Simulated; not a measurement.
# Ag3Mg3As3, r2SCAN: a self-consistent calculation at fixed positions

Program: an electronic-structure code (development build), plane waves with its own PAW datasets. The cell is a slab in vacuum. It was generated, and needn't be a real material.

## Input

Lengths are in Å, energies in eV and positions fractional. Keys for the starting density, mixing and convergence are left out.

```yaml
crystal:
  lattice:
    - [4.442855, 0.0, 0.0]
    - [2.118181, 3.955285, 0.0]
    - [0.0, 0.0, 25.11451025]
  atoms:
    - { symbol: Ag, position: [0.400736, 0.431414, 0.36604697] }
    - { symbol: Ag, position: [0.716135, 0.792131, 0.50025037] }
    - { symbol: Ag, position: [0.254396, 0.998665, 0.6448373] }
    - { symbol: Mg, position: [0.146424, 0.034256, 0.33844976] }
    - { symbol: Mg, position: [0.474708, 0.381933, 0.46804314] }
    - { symbol: Mg, position: [0.798837, 0.69658, 0.59473037] }
    - { symbol: As, position: [0.7735, 0.790333, 0.39743372] }
    - { symbol: As, position: [0.097925, 0.122357, 0.53114328] }
    - { symbol: As, position: [0.507409, 0.35882, 0.66155024] }
kpoints:
  mp_grid: { grid: [5, 5, 1], shift: [0.0, 0.0, 0.0] }
magnetization:
  spin_polarized: false
scf:
  occupations: { method: fermi_dirac }
  lower_state_search: "off"
hamiltonian:
  pseudopotentials: { kind: paw }
  xc: r2scan
efield:
  axis: 3
  dipole_correction: true
  amplitude: 0.182
basis:
  ecutwfc: 500
```

## Result

- Free energy: -43183.5374 eV per cell, -4798.1708 eV per atom (its zero depends on the PAW datasets)
- Energy extrapolated to zero smearing: -43183.4535 eV per cell
- Valence electrons: 132
- k-points at the start of the run: 13
- Spin: not polarised

Electrons near each atom are the smooth valence density's integral over a sphere (radii in Å: Ag 1.40, Mg 1.40, As 1.40). The spheres may overlap, only waves up to 11 Å⁻¹ are summed, and the values aren't ionic charges.

| Atom | Electrons |
|---|---|
| Ag 1 | 18.26 |
| Ag 2 | 18.37 |
| Ag 3 | 18.21 |
| Mg 4 | 8.91 |
| Mg 5 | 8.99 |
| Mg 6 | 9.01 |
| As 7 | 14.11 |
| As 8 | 14.07 |
| As 9 | 13.99 |

Long-wave Fourier components of the smooth valence density, as its integral over the cell times exp(-iG·r), in electrons:

| h k l | d, Å | Re | Im |
|---|---|---|---|
| 0 0 1 | 25.114 | -101 | 2.61 |
| 0 0 2 | 12.557 | 31.1 | -0.74 |
| 0 0 3 | 8.371 | 24.0 | -4.21 |
| 0 0 4 | 6.279 | -30.3 | 5.81 |
| 0 0 5 | 5.023 | -3.82 | 0.28 |
| 0 0 6 | 4.186 | 41.4 | -10.8 |
| 0 1 0 | 3.955 | 8.43 | 2.77 |
| 1 0 0 | 3.917 | -16.7 | -3.52 |
| 0 1 1 | 3.907 | -2.17 | 2.00 |
| 0 1 -1 | 3.907 | -11.7 | -15.1 |
| 1 0 1 | 3.870 | 13.1 | -5.83 |
| 1 0 -1 | 3.870 | 6.69 | -2.63 |
| 1 1 0 | 3.830 | -8.19 | -0.50 |
| 1 1 1 | 3.787 | 26.2 | 0.34 |

This state isn't known to be the ground state.
